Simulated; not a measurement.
# Cd2H4O4, PBE: a self-consistent calculation at fixed positions

Program: an electronic-structure code (development build), plane waves with its own PAW datasets. The cell is strained, with displaced atoms. It was generated, and needn't be a real material.

## Input

Lengths are in Å, energies in eV and positions fractional. Keys for the starting density, mixing and convergence are left out.

```yaml
crystal:
  lattice:
    - [-0.026338, -0.01696, 3.360103]
    - [5.529911, 0.015293, 0.102906]
    - [2.765588, 5.015712, 1.706395]
  atoms:
    - { symbol: Cd, position: [0.851078, 0.853545, 0.292975] }
    - { symbol: Cd, position: [0.143389, 0.15425, 0.712269] }
    - { symbol: H, position: [0.133313, 0.660674, 0.69056] }
    - { symbol: H, position: [0.829036, 0.370744, 0.322115] }
    - { symbol: H, position: [0.830371, 0.492731, 0.003417] }
    - { symbol: O, position: [0.478785, 0.121805, 0.98821] }
    - { symbol: O, position: [0.196284, 0.602964, 0.563817] }
    - { symbol: O, position: [0.789615, 0.153113, 0.441057] }
    - { symbol: H, position: [0.262454, 0.679729, 0.986148] }
    - { symbol: O, position: [0.933675, 0.669831, 0.01088] }
kpoints:
  mp_grid: { grid: [6, 4, 4], shift: [0.5, 0.0, 0.5] }
magnetization:
  spin_polarized: false
scf:
  occupations: { method: gaussian, width: 0.1537 }
  lower_state_search: "off"
hamiltonian:
  pseudopotentials: { kind: paw }
  xc: pbe
basis:
  ecutwfc: 420
```

## Result

- Free energy: -18839.6019 eV per cell, -1883.9602 eV per atom (its zero depends on the PAW datasets)
- Energy extrapolated to zero smearing: -18839.6019 eV per cell
- Valence electrons: 68
- k-points at the start of the run: 48
- Spin: not polarised

Electrons near each atom are the smooth valence density's integral over a sphere (radii in Å: Cd 1.40, H 0.66, O 0.95). The spheres may overlap, only waves up to 11 Å⁻¹ are summed, and the values aren't ionic charges.

| Atom | Electrons |
|---|---|
| Cd 1 | 18.82 |
| Cd 2 | 18.86 |
| H 3 | 1.19 |
| H 4 | 0.88 |
| H 5 | 0.81 |
| O 6 | 5.56 |
| O 7 | 5.90 |
| O 8 | 5.76 |
| H 9 | 0.81 |
| O 10 | 5.87 |

Long-wave Fourier components of the smooth valence density, as its integral over the cell times exp(-iG·r), in electrons:

| h k l | d, Å | Re | Im |
|---|---|---|---|
| 0 0 1 | 5.016 | -6.96 | 0.41 |
| 0 1 1 | 4.855 | 19.9 | -0.62 |
| 0 1 0 | 4.832 | 18.0 | -0.23 |
| 1 0 0 | 3.196 | 20.1 | 1.64 |
| 1 0 1 | 3.176 | 18.7 | 0.64 |
| 1 1 1 | 2.885 | 12.2 | -1.75 |
| 0 1 2 | 2.869 | -17.6 | 6.51 |
| 1 -1 0 | 2.858 | 14.8 | -1.38 |
| 0 1 -1 | 2.855 | -20.1 | 4.12 |
| 0 2 1 | 2.765 | 25.0 | -1.13 |
| 0 0 2 | 2.508 | -7.07 | 0.60 |
| 1 1 0 | 2.507 | -7.80 | 9.69 |
| 1 -1 -1 | 2.495 | -2.99 | -11.4 |
| 1 1 2 | 2.495 | -5.34 | 9.85 |

This state isn't known to be the ground state.
